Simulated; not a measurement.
# F6Tm2V, PBE: a self-consistent calculation at fixed positions

Program: an electronic-structure code (development build), plane waves with its own PAW datasets. The cell is a known structure type with other elements put in, at an estimated volume. It was generated, and needn't be a real material.

## Input

Lengths are in Å, energies in eV and positions fractional. Keys for the starting density, mixing and convergence are left out.

```yaml
crystal:
  lattice:
    - [5.30692925, 0.0, 0.0]
    - [-2.65346463, 4.59593926, 0.0]
    - [0.0, 0.0, 4.96592186]
  atoms:
    - { symbol: F, position: [0.333, 0.0, 0.24] }
    - { symbol: F, position: [0.0, 0.333, 0.24] }
    - { symbol: F, position: [0.667, 0.667, 0.24] }
    - { symbol: F, position: [0.0, 0.667, 0.76] }
    - { symbol: F, position: [0.667, 0.0, 0.76] }
    - { symbol: F, position: [0.333, 0.333, 0.76] }
    - { symbol: Tm, position: [0.3333, 0.6667, 0.5] }
    - { symbol: Tm, position: [0.6667, 0.3333, 0.5] }
    - { symbol: V, position: [0.0, 0.0, 0.0] }
kpoints:
  mp_grid: { grid: [4, 4, 4], shift: [0.0, 0.0, 0.5] }
magnetization:
  spin_polarized: true
scf:
  occupations: { method: fermi_dirac }
hamiltonian:
  pseudopotentials: { kind: paw }
  xc: pbe
basis:
  ecutwfc: 420
```

## Result

- Free energy: -33596.1813 eV per cell, -3732.9090 eV per atom (its zero depends on the PAW datasets)
- Energy extrapolated to zero smearing: -33595.9900 eV per cell
- Valence electrons: 101
- k-points at the start of the run: 20
- Spin: collinear
- Total spin moment of the cell: about -1.0 μB

Electrons near each atom are the smooth valence density's integral over a sphere (radii in Å: F 0.96, Tm 1.40, V 1.40). The spheres may overlap, only waves up to 11 Å⁻¹ are summed, and the values aren't ionic charges. The spin moments are the program's own, from other spheres that don't overlap.

| Atom | Electrons | Spin moment, μB |
|---|---|---|
| F 1 | 6.78 | -0.01 |
| F 2 | 6.78 | -0.01 |
| F 3 | 6.78 | -0.01 |
| F 4 | 6.78 | -0.01 |
| F 5 | 6.78 | -0.01 |
| F 6 | 6.78 | -0.01 |
| Tm 7 | 21.38 | 1.10 |
| Tm 8 | 21.38 | 1.10 |
| V 9 | 12.04 | -2.35 |

Long-wave Fourier components of the smooth valence density, as its integral over the cell times exp(-iG·r), in electrons:

| h k l | d, Å | Re | Im |
|---|---|---|---|
| 0 0 1 | 4.966 | -25.8 | 0.00 |
| 0 1 0 | 4.596 | -8.61 | 0.00 |
| 1 0 0 | 4.596 | -8.61 | 0.00 |
| 1 -1 0 | 4.596 | -8.63 | 0.00 |
| 0 1 1 | 3.373 | 25.9 | 0.00 |
| 0 1 -1 | 3.373 | 25.9 | 0.00 |
| 1 0 1 | 3.373 | 25.9 | 0.00 |
| 1 0 -1 | 3.373 | 25.9 | 0.00 |
| 1 -1 1 | 3.373 | 25.9 | 0.00 |
| 1 -1 -1 | 3.373 | 25.9 | 0.00 |
| 1 1 0 | 2.654 | 21.9 | 0.00 |
| 1 -2 0 | 2.654 | 21.9 | 0.00 |
| 2 -1 0 | 2.654 | 21.9 | 0.00 |
| 0 0 2 | 2.483 | 6.57 | 0.00 |

This state isn't known to be the ground state. An open f shell has many self-consistent states, and a run often ends in a higher one.
